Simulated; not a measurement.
# KTe, a composed functional: a self-consistent calculation at fixed positions

Program: an electronic-structure code (development build), plane waves with its own PAW datasets. The cell is a known structure type with other elements put in, then strained and with its atoms displaced. It was generated, and needn't be a real material.

## Input

Lengths are in Å, energies in eV and positions fractional. Keys for the starting density, mixing and convergence are left out.

```yaml
crystal:
  lattice:
    - [-0.002021, 3.266249, 3.239177]
    - [3.246422, -0.0038, 3.240956]
    - [3.220754, 3.24236, 0.021868]
  atoms:
    - { symbol: K, position: [0.01382, 0.000491, 0.990447] }
    - { symbol: Te, position: [0.529295, 0.441017, 0.520746] }
kpoints:
  mp_grid: { grid: [5, 5, 5], shift: [0.5, 0.5, 0.5] }
magnetization:
  spin_polarized: false
scf:
  occupations: { method: fermi_dirac }
  lower_state_search: "off"
hamiltonian:
  pseudopotentials: { kind: paw }
  xc: { exchange: rpbe, correlation: lyp }
basis:
  ecutwfc: 420
```

## Result

- Free energy: -8528.5884 eV per cell, -4264.2942 eV per atom (its zero depends on the PAW datasets)
- Energy extrapolated to zero smearing: -8528.5248 eV per cell
- Valence electrons: 25
- k-points at the start of the run: 63
- Spin: not polarised

Electrons near each atom are the smooth valence density's integral over a sphere (radii in Å: K 1.40, Te 1.40). The spheres may overlap, only waves up to 11 Å⁻¹ are summed, and the values aren't ionic charges.

| Atom | Electrons |
|---|---|
| K 1 | 7.94 |
| Te 2 | 14.13 |

Long-wave Fourier components of the smooth valence density, as its integral over the cell times exp(-iG·r), in electrons:

| h k l | d, Å | Re | Im |
|---|---|---|---|
| 0 1 0 | 3.753 | -4.41 | -4.06 |
| 1 0 0 | 3.750 | -5.00 | 1.52 |
| 1 1 1 | 3.747 | -5.15 | -0.81 |
| 0 0 1 | 3.714 | -5.06 | 1.80 |
| 1 0 1 | 3.256 | 15.0 | -3.27 |
| 0 1 1 | 3.234 | 15.1 | 2.70 |
| 1 1 0 | 3.229 | 15.2 | 1.38 |
| 1 -1 0 | 2.305 | 9.79 | -4.07 |
| 2 1 1 | 2.300 | 10.8 | -1.34 |
| 1 2 1 | 2.294 | 10.2 | 2.82 |
| 0 1 -1 | 2.286 | 9.89 | 3.17 |
| 1 1 2 | 2.285 | 10.7 | -0.41 |
| 1 0 -1 | 2.277 | 10.7 | -0.92 |
| 2 0 1 | 1.968 | -2.25 | 2.46 |

This state isn't known to be the ground state.
